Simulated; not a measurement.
# Te2Cu2, r2SCANh: a self-consistent calculation at fixed positions

Program: an electronic-structure code (development build), plane waves with its own PAW datasets. The cell is a known structure type with other elements put in, at an estimated volume. It was generated, and needn't be a real material.

## Input

Lengths are in Å, energies in eV and positions fractional. Keys for the starting density, mixing and convergence are left out.

```yaml
crystal:
  lattice:
    - [4.038051, 0.0, 0.0]
    - [-2.019025, 3.497058, 0.0]
    - [0.0, 0.0, 5.540945]
  atoms:
    - { symbol: Te, position: [0.3333, 0.6667, 0.25], spin: 0.0 }
    - { symbol: Te, position: [0.6666, 0.3333, 0.75], spin: 0.0 }
    - { symbol: Cu, position: [0.0, 0.0, 0.0], spin: 1.0 }
    - { symbol: Cu, position: [0.0, 0.0, 0.5], spin: -1.0 }
kpoints:
  mp_grid: { grid: [3, 3, 2], shift: [0, 0, 0] }
magnetization:
  spin_polarized: true
scf:
  occupations: { method: fermi_dirac }
hamiltonian:
  pseudopotentials: { kind: paw }
  xc: r2scanh
basis:
  ecutwfc: 500
```

## Result

The hybrid ran on the mesh above. Its free energy and density were then corrected to a 5×5×3 mesh, by adding the change that an r2SCAN run showed between the two meshes.

- Free energy: -27250.2079 eV per cell, -6812.5520 eV per atom (its zero depends on the PAW datasets)
- Valence electrons: 70
- k-points at the start of the run: 8
- Spin: collinear
- Total spin moment of the cell: about -0.4 μB

Electrons near each atom are the smooth valence density's integral over a sphere (radii in Å: Te 1.40, Cu 1.40). The spheres may overlap, only waves up to 11 Å⁻¹ are summed, and the values aren't ionic charges. The spin moments are the program's own, from other spheres that don't overlap.

| Atom | Electrons | Spin moment, μB |
|---|---|---|
| Te 1 | 14.15 | -0.07 |
| Te 2 | 14.15 | -0.07 |
| Cu 3 | 18.58 | -0.06 |
| Cu 4 | 18.58 | -0.06 |

Long-wave Fourier components of the smooth valence density, as the integral over the cell of the density times exp(-iG·r), in electrons:

| h k l | d, Å | Re | Im |
|---|---|---|---|
| 0 1 0 | 3.497 | 20.5 | 0.00 |
| 1 0 0 | 3.497 | 20.5 | 0.00 |
| 1 -1 0 | 3.497 | 20.5 | 0.00 |
| 0 1 1 | 2.957 | 16.0 | 0.00 |
| 0 1 -1 | 2.957 | -16.0 | 0.00 |
| 1 0 1 | 2.957 | -16.0 | -0.01 |
| 1 0 -1 | 2.957 | 16.0 | 0.01 |
| 1 -1 1 | 2.957 | 16.0 | 0.01 |
| 1 -1 -1 | 2.957 | -16.0 | -0.01 |
| 0 0 2 | 2.771 | 10.7 | 0.00 |
| 0 1 2 | 2.172 | 30.9 | 0.00 |
| 0 1 -2 | 2.172 | 30.9 | 0.00 |
| 1 0 2 | 2.172 | 30.9 | 0.00 |
| 1 0 -2 | 2.172 | 30.9 | 0.00 |

This state isn't known to be the ground state. The atoms' spin moments are those before the correction to the finer mesh.
